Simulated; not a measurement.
# O6Ti2B2, r2SCAN: a self-consistent calculation at fixed positions

Program: an electronic-structure code (development build), plane waves with its own PAW datasets. The cell is a slab in vacuum. It was generated, and needn't be a real material.

## Input

Lengths are in Å, energies in eV and positions fractional. Keys for the starting density, mixing and convergence are left out.

```yaml
crystal:
  lattice:
    - [4.665202, 0.0, 0.0]
    - [2.329833, -3.971202, 0.0]
    - [0.0, 0.0, 20.77898585]
  atoms:
    - { symbol: O, position: [0.19506, 0.938163, 0.40925311] }
    - { symbol: O, position: [0.910757, 0.501787, 0.41219959] }
    - { symbol: O, position: [0.521876, 0.210953, 0.40906713] }
    - { symbol: O, position: [0.539709, 0.856207, 0.52541638] }
    - { symbol: O, position: [0.830192, 0.242851, 0.5288695] }
    - { symbol: O, position: [0.246929, 0.517379, 0.53151666] }
    - { symbol: Ti, position: [0.887294, 0.852457, 0.4681167], spin: 1.0 }
    - { symbol: Ti, position: [0.212486, 0.19778, 0.59093288], spin: 1.0 }
    - { symbol: B, position: [0.215317, 0.22624, 0.40954576] }
    - { symbol: B, position: [0.506341, 0.569774, 0.53051739] }
kpoints:
  mp_grid: { grid: [5, 5, 1], shift: [0.5, 0.5, 0.0] }
magnetization:
  spin_polarized: true
scf:
  occupations: { method: fermi_dirac }
hamiltonian:
  pseudopotentials: { kind: paw }
  xc: r2scan
efield:
  axis: 3
  dipole_correction: true
basis:
  ecutwfc: 500
```

## Result

- Free energy: -8739.0668 eV per cell, -873.9067 eV per atom (its zero depends on the PAW datasets)
- Energy extrapolated to zero smearing: -8739.0194 eV per cell
- Valence electrons: 66
- k-points at the start of the run: 13
- Spin: collinear
- Total spin moment of the cell: about 2.0 μB

Electrons near each atom are the smooth valence density's integral over a sphere (radii in Å: O 0.95, Ti 1.40, B 1.15). The spheres may overlap, only waves up to 11 Å⁻¹ are summed, and the values aren't ionic charges. The spin moments are the program's own, from other spheres that don't overlap.

| Atom | Electrons | Spin moment, μB |
|---|---|---|
| O 1 | 5.78 | -0.10 |
| O 2 | 5.86 | -0.04 |
| O 3 | 5.78 | -0.06 |
| O 4 | 5.92 | 0.00 |
| O 5 | 5.82 | 0.00 |
| O 6 | 5.97 | 0.01 |
| Ti 7 | 11.27 | 0.05 |
| Ti 8 | 10.88 | 1.12 |
| B 9 | 5.36 | 0.00 |
| B 10 | 4.86 | 0.00 |

Long-wave Fourier components of the smooth valence density, as its integral over the cell times exp(-iG·r), in electrons:

| h k l | d, Å | Re | Im |
|---|---|---|---|
| 0 0 1 | 20.779 | -59.6 | -3.50 |
| 0 0 2 | 10.389 | 42.8 | 5.50 |
| 0 0 3 | 6.926 | -21.5 | -4.92 |
| 0 0 4 | 5.195 | 2.42 | 1.57 |
| 0 0 5 | 4.156 | 9.64 | 3.51 |
| 1 0 0 | 4.024 | 5.76 | -5.08 |
| 1 1 0 | 4.021 | -8.38 | 0.88 |
| 0 1 0 | 3.971 | 5.81 | -5.78 |
| 1 0 1 | 3.950 | -1.21 | 1.86 |
| 1 0 -1 | 3.950 | -9.16 | 4.83 |
| 1 1 1 | 3.948 | 10.0 | -3.44 |
| 1 1 -1 | 3.948 | 3.63 | 0.08 |
| 0 1 1 | 3.901 | -1.79 | 2.99 |
| 0 1 -1 | 3.901 | -8.40 | 4.84 |

This state isn't known to be the ground state.
